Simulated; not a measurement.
# Ba2Re2F8, PBE: a self-consistent calculation at fixed positions

Program: an electronic-structure code (development build), plane waves with its own PAW datasets. The cell is a known structure type with other elements put in, at an estimated volume. It was generated, and needn't be a real material.

## Input

Lengths are in Å, energies in eV and positions fractional. Keys for the starting density, mixing and convergence are left out.

```yaml
crystal:
  lattice:
    - [0.0, 5.793461, 0.0]
    - [5.793461, 0.0, 0.0]
    - [2.896731, 2.896731, -6.654251]
  atoms:
    - { symbol: Ba, position: [0.875, 0.625, 0.75] }
    - { symbol: Ba, position: [0.125, 0.375, 0.25] }
    - { symbol: Re, position: [0.375, 0.125, 0.75] }
    - { symbol: Re, position: [0.625, 0.875, 0.25] }
    - { symbol: F, position: [0.18532, 0.27827, 0.90008] }
    - { symbol: F, position: [0.77827, 0.9146, 0.40008] }
    - { symbol: F, position: [0.4146, 0.82165, 0.90008] }
    - { symbol: F, position: [0.32165, 0.68532, 0.40008] }
    - { symbol: F, position: [0.81468, 0.72173, 0.09992] }
    - { symbol: F, position: [0.22173, 0.0854, 0.59992] }
    - { symbol: F, position: [0.5854, 0.17835, 0.09992] }
    - { symbol: F, position: [0.67835, 0.31468, 0.59992] }
kpoints:
  mp_grid: { grid: [4, 4, 3], shift: [0.5, 0.5, 0.0] }
magnetization:
  spin_polarized: false
scf:
  occupations: { method: fermi_dirac }
  lower_state_search: "off"
hamiltonian:
  pseudopotentials: { kind: paw }
  xc: pbe
basis:
  ecutwfc: 420
```

## Result

- Free energy: -40093.4376 eV per cell, -3341.1198 eV per atom (its zero depends on the PAW datasets)
- Energy extrapolated to zero smearing: -40093.3250 eV per cell
- Valence electrons: 106
- k-points at the start of the run: 24
- Spin: not polarised

Electrons near each atom are the smooth valence density's integral over a sphere (radii in Å: Ba 1.40, Re 1.40, F 0.96). The spheres may overlap, only waves up to 11 Å⁻¹ are summed, and the values aren't ionic charges.

| Atom | Electrons |
|---|---|
| Ba 1 | 7.32 |
| Ba 2 | 7.32 |
| Re 3 | 15.34 |
| Re 4 | 15.34 |
| F 5 | 6.84 |
| F 6 | 6.84 |
| F 7 | 6.84 |
| F 8 | 6.84 |
| F 9 | 6.84 |
| F 10 | 6.84 |
| F 11 | 6.84 |
| F 12 | 6.84 |

Long-wave Fourier components of the smooth valence density, as its integral over the cell times exp(-iG·r), in electrons:

| h k l | d, Å | Re | Im |
|---|---|---|---|
| 0 1 0 | 5.312 | 17.0 | 0.00 |
| 0 1 1 | 5.312 | 17.0 | 0.00 |
| 1 0 0 | 5.312 | -17.0 | 0.00 |
| 1 0 1 | 5.312 | 17.0 | 0.00 |
| 0 1 -1 | 3.522 | -19.5 | 0.00 |
| 1 0 -1 | 3.522 | -19.5 | 0.00 |
| 0 1 2 | 3.522 | -19.5 | 0.00 |
| 1 0 2 | 3.522 | 19.5 | 0.00 |
| 1 -1 1 | 3.489 | 30.2 | 0.00 |
| 1 -1 -1 | 3.489 | -30.2 | 0.00 |
| 1 1 0 | 3.489 | -30.2 | 0.00 |
| 1 1 2 | 3.489 | 30.2 | 0.00 |
| 0 0 2 | 3.327 | -12.0 | 0.00 |
| 0 2 1 | 2.897 | 4.57 | 0.00 |

This state isn't known to be the ground state.
